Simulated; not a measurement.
# Se4LaNd, PBE: a self-consistent calculation at fixed positions

Program: an electronic-structure code (development build), plane waves with its own PAW datasets. The cell is a crystal's, with a point defect. It was generated, and needn't be a real material.

## Input

Lengths are in Å, energies in eV and positions fractional. Keys for the starting density, mixing and convergence are left out.

```yaml
crystal:
  lattice:
    - [4.091696, 0.006804, 0.069365]
    - [0.006804, 4.237544, 0.070139]
    - [0.141522, 0.1431, 8.611145]
  atoms:
    - { symbol: Se, position: [0.886961, 0.037322, 0.995453] }
    - { symbol: Se, position: [0.469975, 0.470049, 0.994586] }
    - { symbol: Se, position: [0.611151, 0.952335, 0.634253] }
    - { symbol: Se, position: [0.948137, 0.495473, 0.360144] }
    - { symbol: La, position: [0.607923, 0.941641, 0.260795] }
    - { symbol: Nd, position: [0.99462, 0.462969, 0.764737] }
kpoints:
  mp_grid: { grid: [5, 4, 2], shift: [0.5, 0.0, 0.5] }
magnetization:
  spin_polarized: false
scf:
  occupations: { method: fermi_dirac }
  lower_state_search: "off"
hamiltonian:
  pseudopotentials: { kind: paw }
  xc: pbe
basis:
  ecutwfc: 420
```

## Result

- Free energy: -35462.6413 eV per cell, -5910.4402 eV per atom (its zero depends on the PAW datasets)
- Energy extrapolated to zero smearing: -35462.3593 eV per cell
- Valence electrons: 89
- k-points at the start of the run: 20
- Spin: not polarised

Electrons near each atom are the smooth valence density's integral over a sphere (radii in Å: Se 1.40, La 1.40, Nd 1.40). The spheres may overlap, only waves up to 11 Å⁻¹ are summed, and the values aren't ionic charges.

| Atom | Electrons |
|---|---|
| Se 1 | 15.27 |
| Se 2 | 15.11 |
| Se 3 | 15.03 |
| Se 4 | 15.23 |
| La 5 | 8.48 |
| Nd 6 | 11.58 |

Long-wave Fourier components of the smooth valence density, as its integral over the cell times exp(-iG·r), in electrons:

| h k l | d, Å | Re | Im |
|---|---|---|---|
| 0 0 1 | 8.604 | 11.0 | 3.56 |
| 0 0 2 | 4.302 | 6.56 | 4.13 |
| 0 1 0 | 4.236 | -3.72 | -1.78 |
| 1 0 0 | 4.090 | 3.65 | 22.6 |
| 0 1 1 | 3.851 | -0.10 | -2.75 |
| 0 1 -1 | 3.751 | -2.27 | -12.9 |
| 1 0 1 | 3.743 | -2.66 | -6.11 |
| 1 0 -1 | 3.647 | -2.92 | 1.61 |
| 0 1 2 | 3.070 | 7.26 | -27.3 |
| 1 0 2 | 3.015 | -3.77 | 19.8 |
| 0 1 -2 | 2.970 | -0.60 | 17.1 |
| 1 1 0 | 2.946 | -10.4 | 8.83 |
| 1 -1 0 | 2.939 | -7.19 | 19.3 |
| 1 0 -2 | 2.916 | -9.41 | -17.9 |

This state isn't known to be the ground state.
